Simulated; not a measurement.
# V2P2Na2O10, r2SCAN +U: a self-consistent calculation at fixed positions

Program: an electronic-structure code (development build), plane waves with its own PAW datasets. The cell is strained, with displaced atoms. It was generated, and needn't be a real material.

## Input

Lengths are in Å, energies in eV and positions fractional. Keys for the starting density, mixing and convergence are left out.

```yaml
crystal:
  lattice:
    - [6.376785, -0.023831, 0.052954]
    - [-0.030892, 8.383375, 0.056484]
    - [-2.913575, 0.054079, 6.451631]
  atoms:
    - { symbol: V, position: [0.745802, 0.258116, 0.025539] }
    - { symbol: V, position: [0.241828, 0.756793, 0.960667] }
    - { symbol: P, position: [0.255687, 0.434961, 0.244603] }
    - { symbol: P, position: [0.751646, 0.934246, 0.7526] }
    - { symbol: Na, position: [0.253784, 0.41359, 0.720674] }
    - { symbol: Na, position: [0.750215, 0.911158, 0.283879] }
    - { symbol: O, position: [0.741882, 0.17074, 0.745515] }
    - { symbol: O, position: [0.24008, 0.676409, 0.250868] }
    - { symbol: O, position: [0.840354, 0.036008, 0.1311] }
    - { symbol: O, position: [0.149696, 0.540401, 0.873565] }
    - { symbol: O, position: [0.0621, 0.326567, 0.09832] }
    - { symbol: O, position: [0.933917, 0.827482, 0.902171] }
    - { symbol: O, position: [0.653815, 0.461337, 0.872228] }
    - { symbol: O, position: [0.357178, 0.966176, 0.129734] }
    - { symbol: O, position: [0.425333, 0.178977, 0.90135] }
    - { symbol: O, position: [0.572022, 0.677338, 0.109396] }
kpoints:
  mp_grid: { grid: [3, 2, 3], shift: [0.0, 0.5, 0.5] }
magnetization:
  spin_polarized: false
scf:
  occupations: { method: fermi_dirac }
  lower_state_search: "off"
hamiltonian:
  pseudopotentials: { kind: paw }
  xc: r2scan
  hubbard:
    projectors: all-electron-ortho-atomic
    sites: [{ species: V, l: d, u_eff: 5.63 }]
basis:
  ecutwfc: 500
```

## Result

- Free energy: -15987.5353 eV per cell, -999.2210 eV per atom (its zero depends on the PAW datasets)
- Energy extrapolated to zero smearing: -15987.3913 eV per cell
- Valence electrons: 114
- k-points at the start of the run: 9
- Spin: not polarised

Electrons near each atom are the smooth valence density's integral over a sphere (radii in Å: V 1.40, P 1.39, Na 1.40, O 0.95). The spheres may overlap, only waves up to 11 Å⁻¹ are summed, and the values aren't ionic charges.

| Atom | Electrons |
|---|---|
| V 1 | 12.31 |
| V 2 | 12.19 |
| P 3 | 5.21 |
| P 4 | 5.51 |
| Na 5 | 8.76 |
| Na 6 | 9.01 |
| O 7 | 5.47 |
| O 8 | 5.44 |
| O 9 | 5.57 |
| O 10 | 5.58 |
| O 11 | 5.84 |
| O 12 | 5.89 |
| O 13 | 5.42 |
| O 14 | 5.36 |
| O 15 | 5.41 |
| O 16 | 5.38 |

Eigenvalues of the Hubbard occupation matrices (for one spin):

- V 1 3d: 0.15 0.23 0.32 0.39 0.42
- V 2 3d: 0.14 0.22 0.24 0.43 0.47

Long-wave Fourier components of the smooth valence density, as its integral over the cell times exp(-iG·r), in electrons:

| h k l | d, Å | Re | Im |
|---|---|---|---|
| 0 1 0 | 8.383 | 0.09 | 0.16 |
| 0 0 1 | 6.475 | 53.3 | 0.47 |
| 1 0 0 | 5.833 | -0.44 | 0.58 |
| 1 0 -1 | 5.604 | -1.78 | -0.17 |
| 0 1 1 | 5.158 | 11.2 | -12.4 |
| 0 1 -1 | 5.091 | -12.1 | 11.5 |
| 1 -1 0 | 4.791 | -15.9 | 21.1 |
| 1 1 0 | 4.785 | 15.0 | 24.3 |
| 1 -1 -1 | 4.686 | -30.4 | -3.59 |
| 1 1 -1 | 4.631 | 29.4 | -3.54 |
| 0 2 0 | 4.191 | -8.41 | 9.93 |
| 1 0 1 | 3.661 | 4.51 | 0.00 |
| 0 2 1 | 3.540 | -15.7 | -0.91 |
| 0 2 -1 | 3.497 | -15.4 | -0.02 |

This state isn't known to be the ground state.
